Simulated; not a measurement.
# Ag2K2F8, PBE: a self-consistent calculation at fixed positions

Program: an electronic-structure code (development build), plane waves with its own PAW datasets. The cell matches entry 1509325 of the Crystallography Open Database, at 1.024 times its volume per atom.

## Input

Lengths are in Å, energies in eV and positions fractional. Keys for the starting density, mixing and convergence are left out.

```yaml
crystal:
  lattice:
    - [0.0, 5.947887, 0.0]
    - [5.947887, 0.0, 0.0]
    - [2.973944, 2.973944, -5.620249]
  atoms:
    - { symbol: Ag, position: [0.5, 0.0, 0.0] }
    - { symbol: Ag, position: [0.0, 0.5, 0.0] }
    - { symbol: K, position: [0.25, 0.25, 0.5] }
    - { symbol: K, position: [0.75, 0.75, 0.5] }
    - { symbol: F, position: [0.781, 0.281, 0.76] }
    - { symbol: F, position: [0.281, 0.459, 0.76] }
    - { symbol: F, position: [0.459, 0.959, 0.76] }
    - { symbol: F, position: [0.959, 0.781, 0.76] }
    - { symbol: F, position: [0.719, 0.541, 0.24] }
    - { symbol: F, position: [0.219, 0.719, 0.24] }
    - { symbol: F, position: [0.041, 0.219, 0.24] }
    - { symbol: F, position: [0.541, 0.041, 0.24] }
kpoints:
  mp_grid: { grid: [4, 4, 3], shift: [0.5, 0.5, 0.0] }
magnetization:
  spin_polarized: false
scf:
  occupations: { method: fermi_dirac }
  lower_state_search: "off"
hamiltonian:
  pseudopotentials: { kind: paw }
  xc: pbe
basis:
  ecutwfc: 420
```

## Result

- Free energy: -24722.4535 eV per cell, -2060.2045 eV per atom (its zero depends on the PAW datasets)
- Energy extrapolated to zero smearing: -24722.4535 eV per cell
- Valence electrons: 112
- k-points at the start of the run: 16
- Spin: not polarised

Electrons near each atom are the smooth valence density's integral over a sphere (radii in Å: Ag 1.40, K 1.40, F 0.96). The spheres may overlap, only waves up to 11 Å⁻¹ are summed, and the values aren't ionic charges.

| Atom | Electrons |
|---|---|
| Ag 1 | 18.63 |
| Ag 2 | 18.63 |
| K 3 | 7.87 |
| K 4 | 7.87 |
| F 5 | 6.68 |
| F 6 | 6.68 |
| F 7 | 6.68 |
| F 8 | 6.68 |
| F 9 | 6.68 |
| F 10 | 6.68 |
| F 11 | 6.68 |
| F 12 | 6.68 |

Long-wave Fourier components of the smooth valence density, as its integral over the cell times exp(-iG·r), in electrons:

| h k l | d, Å | Re | Im |
|---|---|---|---|
| 0 0 1 | 5.620 | 21.5 | 0.00 |
| 1 -1 0 | 4.206 | -30.9 | 0.00 |
| 1 1 1 | 4.206 | -30.9 | 0.00 |
| 1 1 2 | 3.367 | -38.6 | 0.00 |
| 1 1 0 | 3.367 | -38.6 | 0.00 |
| 1 -1 1 | 3.367 | -38.6 | 0.00 |
| 1 -1 -1 | 3.367 | -38.6 | 0.00 |
| 0 2 1 | 2.974 | 15.7 | 0.00 |
| 2 0 1 | 2.974 | 15.7 | 0.00 |
| 0 0 2 | 2.810 | -8.59 | 0.00 |
| 0 2 0 | 2.629 | 12.2 | 0.00 |
| 0 2 2 | 2.629 | 12.2 | 0.00 |
| 2 0 0 | 2.629 | 12.2 | 0.00 |
| 2 0 2 | 2.629 | 12.2 | 0.00 |

This state isn't known to be the ground state.
